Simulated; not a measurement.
# Mo4Se8Ga, PBE: a self-consistent calculation at fixed positions

Program: an electronic-structure code (development build), plane waves with its own PAW datasets. The cell is strained, with displaced atoms. It was generated, and needn't be a real material.

## Input

Lengths are in Å, energies in eV and positions fractional. Keys for the starting density, mixing and convergence are left out.

```yaml
crystal:
  lattice:
    - [0.023465, 7.188166, -0.012423]
    - [3.634355, -3.591075, 5.124102]
    - [3.630178, 3.614735, -5.104479]
  atoms:
    - { symbol: Mo, position: [0.70977, 0.924916, 0.113018] }
    - { symbol: Mo, position: [0.128463, 0.935258, 0.057535] }
    - { symbol: Mo, position: [0.037902, 0.876328, 0.737513] }
    - { symbol: Mo, position: [0.143387, 0.303143, 0.099819] }
    - { symbol: Se, position: [0.427337, 0.123118, 0.826944] }
    - { symbol: Se, position: [0.887998, 0.130096, 0.848079] }
    - { symbol: Se, position: [0.877153, 0.202564, 0.434808] }
    - { symbol: Se, position: [0.838701, 0.557576, 0.820058] }
    - { symbol: Se, position: [0.875606, 0.61743, 0.364447] }
    - { symbol: Se, position: [0.353156, 0.670873, 0.364948] }
    - { symbol: Se, position: [0.384739, 0.674463, 0.879947] }
    - { symbol: Se, position: [0.404603, 0.131566, 0.352708] }
    - { symbol: Ga, position: [0.480831, 0.516558, 0.47633] }
kpoints:
  mp_grid: { grid: [3, 3, 3], shift: [0.5, 0.0, 0.0] }
magnetization:
  spin_polarized: false
scf:
  occupations: { method: fermi_dirac }
  lower_state_search: "off"
hamiltonian:
  pseudopotentials: { kind: paw }
  xc: pbe
basis:
  ecutwfc: 420
```

## Result

- Free energy: -67361.4445 eV per cell, -5181.6496 eV per atom (its zero depends on the PAW datasets)
- Energy extrapolated to zero smearing: -67361.3746 eV per cell
- Valence electrons: 197
- k-points at the start of the run: 14
- Spin: not polarised

Electrons near each atom are the smooth valence density's integral over a sphere (radii in Å: Mo 1.40, Se 1.40, Ga 1.40). The spheres may overlap, only waves up to 11 Å⁻¹ are summed, and the values aren't ionic charges.

| Atom | Electrons |
|---|---|
| Mo 1 | 12.79 |
| Mo 2 | 12.95 |
| Mo 3 | 13.28 |
| Mo 4 | 12.87 |
| Se 5 | 15.42 |
| Se 6 | 15.41 |
| Se 7 | 15.18 |
| Se 8 | 15.29 |
| Se 9 | 15.03 |
| Se 10 | 15.18 |
| Se 11 | 15.05 |
| Se 12 | 15.07 |
| Ga 13 | 12.40 |

Long-wave Fourier components of the smooth valence density, as the integral over the cell of the density times exp(-iG·r), in electrons:

| h k l | d, Å | Re | Im |
|---|---|---|---|
| 0 1 0 | 5.935 | 11.0 | 3.73 |
| 0 0 1 | 5.905 | 8.03 | -0.36 |
| 1 -1 1 | 5.888 | 21.3 | 6.81 |
| 1 0 0 | 5.869 | 7.38 | -4.28 |
| 1 0 1 | 5.126 | 5.68 | 1.11 |
| 0 1 -1 | 5.108 | 28.6 | -3.11 |
| 1 -1 0 | 5.093 | 4.56 | 0.78 |
| 0 1 1 | 3.632 | 20.7 | 7.17 |
| 1 1 0 | 3.621 | 12.3 | -9.62 |
| 1 -2 1 | 3.618 | 17.7 | 7.64 |
| 1 -1 2 | 3.616 | 18.3 | 3.20 |
| 1 0 -1 | 3.595 | 18.5 | -13.4 |
| 2 -1 1 | 3.594 | 13.1 | 4.77 |
| 1 1 1 | 3.100 | -7.66 | 13.2 |

This state isn't known to be the ground state.
